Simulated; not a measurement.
# Br6Au2Rb2, r2SCAN: a self-consistent calculation at fixed positions

Program: an electronic-structure code (development build), plane waves with its own PAW datasets. The cell matches entry 1510367 of the Crystallography Open Database, at 1.022 times its volume per atom.

## Input

Lengths are in Å, energies in eV and positions fractional. Keys for the starting density, mixing and convergence are left out.

```yaml
crystal:
  lattice:
    - [-5.39074998, 3.6473663, 5.53675542]
    - [3.19010349, -3.6473663, 5.53675542]
    - [5.39074998, 3.6473663, -5.53675542]
  atoms:
    - { symbol: Br, position: [0.2923, 0.2137, 0.9214] }
    - { symbol: Br, position: [0.7077, 0.7863, 0.0786] }
    - { symbol: Au, position: [0.0, 0.0, 0.0] }
    - { symbol: Rb, position: [0.7662, 0.278, 0.5118] }
    - { symbol: Rb, position: [0.2338, 0.722, 0.4882] }
    - { symbol: Au, position: [0.5, 0.5, 0.0] }
    - { symbol: Br, position: [0.2797, 0.2502, 0.4435] }
    - { symbol: Br, position: [0.1933, 0.7498, 0.0295] }
    - { symbol: Br, position: [0.7203, 0.7498, 0.5565] }
    - { symbol: Br, position: [0.8067, 0.2502, 0.9705] }
kpoints:
  mp_grid: { grid: [3, 3, 3], shift: [0.5, 0.0, 0.5] }
magnetization:
  spin_polarized: false
scf:
  occupations: { method: fermi_dirac }
  lower_state_search: "off"
hamiltonian:
  pseudopotentials: { kind: paw }
  xc: r2scan
basis:
  ecutwfc: 500
```

## Result

- Free energy: -49649.7323 eV per cell, -4964.9732 eV per atom (its zero depends on the PAW datasets)
- Energy extrapolated to zero smearing: -49649.7312 eV per cell
- Valence electrons: 98
- k-points at the start of the run: 10
- Spin: not polarised

Electrons near each atom are the smooth valence density's integral over a sphere (radii in Å: Br 1.40, Au 1.40, Rb 1.40). The spheres may overlap, only waves up to 11 Å⁻¹ are summed, and the values aren't ionic charges.

| Atom | Electrons |
|---|---|
| Br 1 | 6.24 |
| Br 2 | 6.24 |
| Au 3 | 17.91 |
| Rb 4 | 7.44 |
| Rb 5 | 7.44 |
| Au 6 | 18.00 |
| Br 7 | 6.11 |
| Br 8 | 6.11 |
| Br 9 | 6.11 |
| Br 10 | 6.11 |

Long-wave Fourier components of the smooth valence density, as its integral over the cell times exp(-iG·r), in electrons:

| h k l | d, Å | Re | Im |
|---|---|---|---|
| 1 0 -1 | 7.435 | 3.66 | 0.00 |
| 0 1 -1 | 6.092 | 0.17 | 0.00 |
| 1 0 0 | 6.092 | 0.17 | 0.00 |
| 1 1 -1 | 5.537 | 28.2 | 0.00 |
| 0 0 1 | 5.512 | 28.9 | 0.00 |
| 1 -1 0 | 5.512 | 28.9 | 0.00 |
| 1 -1 -1 | 4.208 | 30.1 | 0.00 |
| 1 1 -2 | 4.183 | 37.0 | 0.00 |
| 2 0 -1 | 4.183 | 37.0 | 0.00 |
| 2 0 -2 | 3.717 | 9.10 | 0.00 |
| 0 2 -1 | 3.679 | 28.7 | 0.00 |
| 1 1 0 | 3.679 | 28.7 | 0.00 |
| 2 1 -2 | 3.652 | 23.2 | 0.00 |
| 1 0 -2 | 3.650 | -8.96 | 0.00 |

This state isn't known to be the ground state.
